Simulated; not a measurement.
# La2V2Ge2O2, a composed functional +U: a self-consistent calculation at fixed positions

Program: an electronic-structure code (development build), plane waves with its own PAW datasets. The cell is a known structure type with other elements put in, at an estimated volume. It was generated, and needn't be a real material.

## Input

Lengths are in Å, energies in eV and positions fractional. Keys for the starting density, mixing and convergence are left out.

```yaml
crystal:
  lattice:
    - [4.05115895, 0.0, 0.0]
    - [0.0, 4.05115895, 0.0]
    - [0.0, 0.0, 9.00844555]
  atoms:
    - { symbol: La, position: [0.25, 0.25, 0.1365] }
    - { symbol: La, position: [0.75, 0.75, 0.8635] }
    - { symbol: V, position: [0.75, 0.25, 0.5] }
    - { symbol: V, position: [0.25, 0.75, 0.5] }
    - { symbol: Ge, position: [0.25, 0.25, 0.6625] }
    - { symbol: Ge, position: [0.75, 0.75, 0.3375] }
    - { symbol: O, position: [0.75, 0.25, 0.0] }
    - { symbol: O, position: [0.25, 0.75, 0.0] }
kpoints:
  mp_grid: { grid: [5, 5, 2], shift: [0.5, 0.5, 0.5] }
magnetization:
  spin_polarized: false
scf:
  occupations: { method: fermi_dirac, width: 0.0246 }
  lower_state_search: "off"
hamiltonian:
  pseudopotentials: { kind: paw }
  xc: { exchange: { rpw86: 0.53, rpbe: 0.47 }, correlation: lda }
  hubbard:
    projectors: all-electron-ortho-atomic
    sites: [{ species: V, l: d, u_eff: 4.17 }]
basis:
  ecutwfc: 420
```

## Result

- Free energy: -28456.7305 eV per cell, -3557.0913 eV per atom (its zero depends on the PAW datasets)
- Energy extrapolated to zero smearing: -28456.7260 eV per cell
- Valence electrons: 88
- k-points at the start of the run: 6
- Spin: not polarised

Electrons near each atom are the smooth valence density's integral over a sphere (radii in Å: La 1.40, V 1.40, Ge 1.40, O 0.95). The spheres may overlap, only waves up to 11 Å⁻¹ are summed, and the values aren't ionic charges.

| Atom | Electrons |
|---|---|
| La 1 | 8.29 |
| La 2 | 8.29 |
| V 3 | 12.20 |
| V 4 | 12.20 |
| Ge 5 | 13.34 |
| Ge 6 | 13.34 |
| O 7 | 5.78 |
| O 8 | 5.78 |

Eigenvalues of the Hubbard occupation matrices (for one spin):

- V 3 3d: 0.21 0.28 0.37 0.37 0.71
- V 4 3d: 0.21 0.28 0.37 0.37 0.71

Long-wave Fourier components of the smooth valence density, as its integral over the cell times exp(-iG·r), in electrons:

| h k l | d, Å | Re | Im |
|---|---|---|---|
| 0 0 1 | 9.008 | -14.1 | 0.00 |
| 0 0 2 | 4.504 | 19.2 | 0.00 |
| 0 1 1 | 3.695 | 10.3 | 0.00 |
| 0 1 -1 | 3.695 | -10.3 | 0.00 |
| 1 0 1 | 3.695 | 10.3 | 0.00 |
| 1 0 -1 | 3.695 | -10.3 | 0.00 |
| 0 1 2 | 3.012 | -25.6 | 0.00 |
| 0 1 -2 | 3.012 | 25.6 | 0.00 |
| 1 0 2 | 3.012 | -25.6 | 0.00 |
| 1 0 -2 | 3.012 | 25.6 | 0.00 |
| 0 0 3 | 3.003 | 5.08 | 0.00 |
| 1 1 0 | 2.865 | -1.56 | 0.00 |
| 1 -1 0 | 2.865 | 1.56 | 0.00 |
| 1 1 1 | 2.730 | -1.63 | 0.00 |

A later search on this cell and these settings reached a lower state, so the state above isn't the ground state.
